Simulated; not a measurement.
# Cl6Cr2Cs2, PBE: a self-consistent calculation at fixed positions

Program: an electronic-structure code (development build), plane waves with its own PAW datasets. The cell is a known structure type with other elements put in, then strained and with its atoms displaced. It was generated, and needn't be a real material.

## Input

Lengths are in Å, energies in eV and positions fractional. Keys for the starting density, mixing and convergence are left out.

```yaml
crystal:
  lattice:
    - [3.60967, 6.211488, 0.040094]
    - [-3.549136, 6.176539, -0.042794]
    - [0.071069, -0.001337, 5.969152]
  atoms:
    - { symbol: Cl, position: [0.155957, 0.668854, 0.260105] }
    - { symbol: Cl, position: [0.329624, 0.826557, 0.758491] }
    - { symbol: Cl, position: [0.144235, 0.17337, 0.289225] }
    - { symbol: Cl, position: [0.834715, 0.331529, 0.765157] }
    - { symbol: Cl, position: [0.660631, 0.172617, 0.251403] }
    - { symbol: Cl, position: [0.813704, 0.862495, 0.777228] }
    - { symbol: Cr, position: [0.010795, 0.991645, 0.997072] }
    - { symbol: Cr, position: [0.984055, 0.033125, 0.505445] }
    - { symbol: Cs, position: [0.320192, 0.347518, 0.738561] }
    - { symbol: Cs, position: [0.637187, 0.665834, 0.229362] }
kpoints:
  mp_grid: { grid: [3, 3, 3], shift: [0.5, 0.5, 0.5] }
magnetization:
  spin_polarized: false
scf:
  occupations: { method: fermi_dirac }
  lower_state_search: "off"
hamiltonian:
  pseudopotentials: { kind: paw }
  xc: pbe
basis:
  ecutwfc: 420
```

## Result

- Free energy: -24584.5408 eV per cell, -2458.4541 eV per atom (its zero depends on the PAW datasets)
- Energy extrapolated to zero smearing: -24584.2784 eV per cell
- Valence electrons: 88
- k-points at the start of the run: 14
- Spin: not polarised

Electrons near each atom are the smooth valence density's integral over a sphere (radii in Å: Cl 1.28, Cr 1.40, Cs 1.40). The spheres may overlap, only waves up to 11 Å⁻¹ are summed, and the values aren't ionic charges.

| Atom | Electrons |
|---|---|
| Cl 1 | 6.20 |
| Cl 2 | 6.23 |
| Cl 3 | 6.27 |
| Cl 4 | 6.24 |
| Cl 5 | 6.20 |
| Cl 6 | 6.22 |
| Cr 7 | 13.06 |
| Cr 8 | 13.14 |
| Cs 9 | 6.69 |
| Cs 10 | 6.69 |

Long-wave Fourier components of the smooth valence density, as its integral over the cell times exp(-iG·r), in electrons:

| h k l | d, Å | Re | Im |
|---|---|---|---|
| 1 0 0 | 6.223 | 24.0 | 0.25 |
| 1 1 0 | 6.194 | 26.3 | -1.71 |
| 0 1 0 | 6.171 | 23.8 | -2.32 |
| 0 0 1 | 5.968 | 0.40 | 0.75 |
| 1 0 1 | 4.351 | -0.55 | 1.81 |
| 0 1 -1 | 4.335 | -0.18 | 3.96 |
| 1 1 -1 | 4.299 | 0.99 | 1.02 |
| 1 1 1 | 4.296 | -0.23 | 1.06 |
| 1 0 -1 | 4.265 | -0.81 | 0.46 |
| 0 1 1 | 4.247 | 0.37 | 6.25 |
| 2 1 0 | 3.592 | 19.8 | -0.55 |
| 1 -1 0 | 3.579 | 19.0 | 4.90 |
| 1 2 0 | 3.562 | 19.4 | -1.60 |
| 2 0 0 | 3.112 | 6.10 | -1.41 |

This state isn't known to be the ground state.
